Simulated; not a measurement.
# AuSi4Tb2Al6, a composed functional: a self-consistent calculation at fixed positions

Program: an electronic-structure code (development build), plane waves with its own PAW datasets. The cell is a crystal's, with a point defect. It was generated, and needn't be a real material.

## Input

Lengths are in Å, energies in eV and positions fractional. Keys for the starting density, mixing and convergence are left out.

```yaml
crystal:
  lattice:
    - [2.096939, 3.625639, 0.001273]
    - [-2.113475, 3.635187, -0.017533]
    - [0.081109, -2.458012, 16.9814]
  atoms:
    - { symbol: Au, position: [0.989183, 0.006871, 0.002287] }
    - { symbol: Si, position: [0.428156, 0.44713, 0.299437] }
    - { symbol: Tb, position: [0.583106, 0.556517, 0.703519] }
    - { symbol: Si, position: [0.110411, 0.141645, 0.405303] }
    - { symbol: Si, position: [0.866484, 0.869395, 0.589642] }
    - { symbol: Al, position: [0.686844, 0.670616, 0.050516] }
    - { symbol: Al, position: [0.334625, 0.313961, 0.95682] }
    - { symbol: Al, position: [0.822023, 0.821925, 0.444187] }
    - { symbol: Al, position: [0.187162, 0.166951, 0.551753] }
    - { symbol: Tb, position: [0.72738, 0.732669, 0.209629] }
    - { symbol: Si, position: [0.286416, 0.265561, 0.804231] }
    - { symbol: Al, position: [0.058796, 0.051496, 0.15828] }
    - { symbol: Al, position: [0.930018, 0.967394, 0.847009] }
kpoints:
  mp_grid: { grid: [5, 5, 1], shift: [0.0, 0.0, 0.0] }
magnetization:
  spin_polarized: false
scf:
  occupations: { method: fermi_dirac }
  lower_state_search: "off"
hamiltonian:
  pseudopotentials: { kind: paw }
  xc:
    exchange: { pbe: { weight: 1.0, kappa: 1.278, mu: 0.1329 } }
    correlation: lda
basis:
  ecutwfc: 420
```

## Result

- Free energy: -38696.7942 eV per cell, -2976.6765 eV per atom (its zero depends on the PAW datasets)
- Energy extrapolated to zero smearing: -38695.9527 eV per cell
- Valence electrons: 91
- k-points at the start of the run: 13
- Spin: not polarised

Electrons near each atom are the smooth valence density's integral over a sphere (radii in Å: Au 1.40, Si 1.40, Tb 1.40, Al 1.40). The spheres may overlap, only waves up to 11 Å⁻¹ are summed, and the values aren't ionic charges.

| Atom | Electrons |
|---|---|
| Au 1 | 18.29 |
| Si 2 | 3.02 |
| Tb 3 | 16.89 |
| Si 4 | 3.36 |
| Si 5 | 3.52 |
| Al 6 | 2.35 |
| Al 7 | 2.31 |
| Al 8 | 2.20 |
| Al 9 | 2.20 |
| Tb 10 | 17.31 |
| Si 11 | 3.53 |
| Al 12 | 2.35 |
| Al 13 | 2.14 |

Long-wave Fourier components of the smooth valence density, as its integral over the cell times exp(-iG·r), in electrons:

| h k l | d, Å | Re | Im |
|---|---|---|---|
| 0 0 1 | 16.975 | 14.9 | -0.87 |
| 0 0 2 | 8.488 | -8.98 | -14.6 |
| 0 0 3 | 5.658 | 14.9 | 0.86 |
| 0 0 4 | 4.244 | 25.9 | 20.5 |
| 0 1 0 | 3.638 | 2.10 | 14.7 |
| 1 0 0 | 3.627 | 2.40 | 18.5 |
| 1 1 -1 | 3.622 | 3.58 | -15.4 |
| 0 1 -1 | 3.618 | 5.86 | 10.1 |
| 1 0 -1 | 3.596 | 7.44 | 10.4 |
| 1 1 0 | 3.592 | 7.58 | -11.4 |
| 1 0 1 | 3.501 | 19.9 | -6.52 |
| 0 1 1 | 3.499 | 22.8 | -8.23 |
| 1 1 -2 | 3.495 | 22.9 | 9.34 |
| 0 1 -2 | 3.446 | 14.2 | -19.8 |

This state isn't known to be the ground state.
